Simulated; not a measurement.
# Mg2Au4, PBEsol: a self-consistent calculation at fixed positions

Program: an electronic-structure code (development build), plane waves with its own PAW datasets. The cell is a known structure type with other elements put in, then strained and with its atoms displaced. It was generated, and needn't be a real material.

## Input

Lengths are in Å, energies in eV and positions fractional. Keys for the starting density, mixing and convergence are left out.

```yaml
crystal:
  lattice:
    - [-0.00177, 3.802068, 3.768935]
    - [3.788151, -0.001592, 3.768757]
    - [3.789881, 3.803621, -0.003322]
  atoms:
    - { symbol: Mg, position: [0.342304, 0.291783, 0.448021] }
    - { symbol: Mg, position: [0.574597, 0.616614, 0.655303] }
    - { symbol: Au, position: [0.9486, 0.002937, 0.990251] }
    - { symbol: Au, position: [0.516907, 0.979251, 0.008192] }
    - { symbol: Au, position: [0.043243, 0.948465, 0.515266] }
    - { symbol: Au, position: [0.022704, 0.486597, 0.008108] }
kpoints:
  mp_grid: { grid: [4, 4, 4], shift: [0.0, 0.5, 0.0] }
magnetization:
  spin_polarized: false
scf:
  occupations: { method: fermi_dirac }
  lower_state_search: "off"
hamiltonian:
  pseudopotentials: { kind: paw }
  xc: pbesol
basis:
  ecutwfc: 420
```

## Result

- Free energy: -55852.8225 eV per cell, -9308.8038 eV per atom (its zero depends on the PAW datasets)
- Energy extrapolated to zero smearing: -55852.7826 eV per cell
- Valence electrons: 96
- k-points at the start of the run: 32
- Spin: not polarised

Electrons near each atom are the smooth valence density's integral over a sphere (radii in Å: Mg 1.40, Au 1.40). The spheres may overlap, only waves up to 11 Å⁻¹ are summed, and the values aren't ionic charges.

| Atom | Electrons |
|---|---|
| Mg 1 | 8.87 |
| Mg 2 | 8.87 |
| Au 3 | 18.28 |
| Au 4 | 18.21 |
| Au 5 | 18.16 |
| Au 6 | 18.11 |

Long-wave Fourier components of the smooth valence density, as its integral over the cell times exp(-iG·r), in electrons:

| h k l | d, Å | Re | Im |
|---|---|---|---|
| 0 0 1 | 4.377 | 17.6 | 4.97 |
| 1 0 0 | 4.374 | 16.8 | -3.00 |
| 0 1 0 | 4.374 | 20.9 | 2.73 |
| 1 1 1 | 4.371 | -19.0 | 10.7 |
| 1 0 1 | 3.804 | 2.80 | 9.55 |
| 0 1 1 | 3.790 | -1.28 | -1.88 |
| 1 1 0 | 3.771 | -2.99 | 3.87 |
| 1 -1 0 | 2.685 | 10.9 | 2.13 |
| 1 1 2 | 2.685 | -14.1 | 6.69 |
| 0 1 -1 | 2.679 | 10.9 | 2.54 |
| 2 1 1 | 2.677 | -13.4 | 4.84 |
| 1 0 -1 | 2.674 | 10.8 | 11.6 |
| 1 2 1 | 2.672 | -11.3 | -6.98 |
| 1 0 2 | 2.292 | 20.6 | -2.52 |

This state isn't known to be the ground state.
